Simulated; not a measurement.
# YbGe2Fe2, r2SCAN with spin-orbit coupling: a self-consistent calculation at fixed positions

Program: an electronic-structure code (development build), plane waves with its own PAW datasets. The cell is a known structure type with other elements put in, at an estimated volume. It was generated, and needn't be a real material.

## Input

Lengths are in Å, energies in eV and positions fractional. Keys for the starting density, mixing and convergence are left out.

```yaml
crystal:
  lattice:
    - [1.992996, 3.451969, 0.0]
    - [-1.992996, 3.451969, 0.0]
    - [0.0, 0.0, 6.742515]
  atoms:
    - { symbol: Yb, position: [0.0, 0.0, 0.0], spin: 1, spin_axis: [0.5, 0.86603, 0.0] }
    - { symbol: Ge, position: [0.33333, 0.33334, 0.2585] }
    - { symbol: Ge, position: [0.66667, 0.66666, 0.7415] }
    - { symbol: Fe, position: [0.33333, 0.33334, 0.6323], spin: 4, spin_axis: [0.5, 0.86603, 0.0] }
    - { symbol: Fe, position: [0.66667, 0.66666, 0.3677], spin: 4, spin_axis: [0.5, 0.86603, 0.0] }
kpoints:
  mp_grid: { grid: [5, 5, 3], shift: [0.0, 0.0, 0.5] }
magnetization:
  noncollinear: true
  spin_orbit: true
scf:
  occupations: { method: fermi_dirac }
hamiltonian:
  pseudopotentials: { kind: paw_fr }
  xc: r2scan
basis:
  ecutwfc: 500
```

## Result

- Free energy: -31352.2849 eV per cell, -6270.4570 eV per atom (its zero depends on the PAW datasets)
- Energy extrapolated to zero smearing: -31352.1814 eV per cell
- Valence electrons: 84
- k-points at the start of the run: 38
- Spin: spinor wavefunctions
- Total spin moment of the cell: about (2.5, 4.3, 0.0) μB

Electrons near each atom are the smooth valence density's integral over a sphere (radii in Å: Yb 1.40, Ge 1.40, Fe 1.40). The spheres may overlap, only waves up to 11 Å⁻¹ are summed, and the values aren't ionic charges. The spin moments are the program's own, under a smooth weight round each atom that overlaps its neighbours', so an atom can show some of a neighbour's spin and they needn't add up to the total.

| Atom | Electrons | Spin moment (x, y, z), μB |
|---|---|---|
| Yb 1 | 21.98 | -0.09, -0.15, 0.00 |
| Ge 2 | 13.27 | -0.04, -0.07, 0.00 |
| Ge 3 | 13.27 | -0.04, -0.07, 0.00 |
| Fe 4 | 15.51 | 1.32, 2.29, 0.00 |
| Fe 5 | 15.51 | 1.32, 2.29, 0.00 |

Long-wave Fourier components of the smooth valence density, as its integral over the cell times exp(-iG·r), in electrons:

| h k l | d, Å | Re | Im |
|---|---|---|---|
| 0 0 1 | 6.742 | 0.51 | 0.00 |
| 0 1 0 | 3.452 | -5.05 | 0.00 |
| 1 0 0 | 3.452 | -5.04 | 0.00 |
| 1 1 0 | 3.452 | -5.04 | 0.00 |
| 0 0 2 | 3.371 | -5.29 | 0.00 |
| 0 1 1 | 3.073 | 22.6 | 0.00 |
| 0 1 -1 | 3.073 | 27.1 | 0.00 |
| 1 0 1 | 3.073 | 22.6 | 0.00 |
| 1 0 -1 | 3.073 | 27.1 | 0.00 |
| 1 1 1 | 3.073 | 27.1 | 0.00 |
| 1 1 -1 | 3.073 | 22.6 | 0.00 |
| 0 1 2 | 2.412 | 8.03 | 0.00 |
| 0 1 -2 | 2.412 | 38.8 | 0.00 |
| 1 0 2 | 2.412 | 8.03 | 0.00 |

This state isn't known to be the ground state.
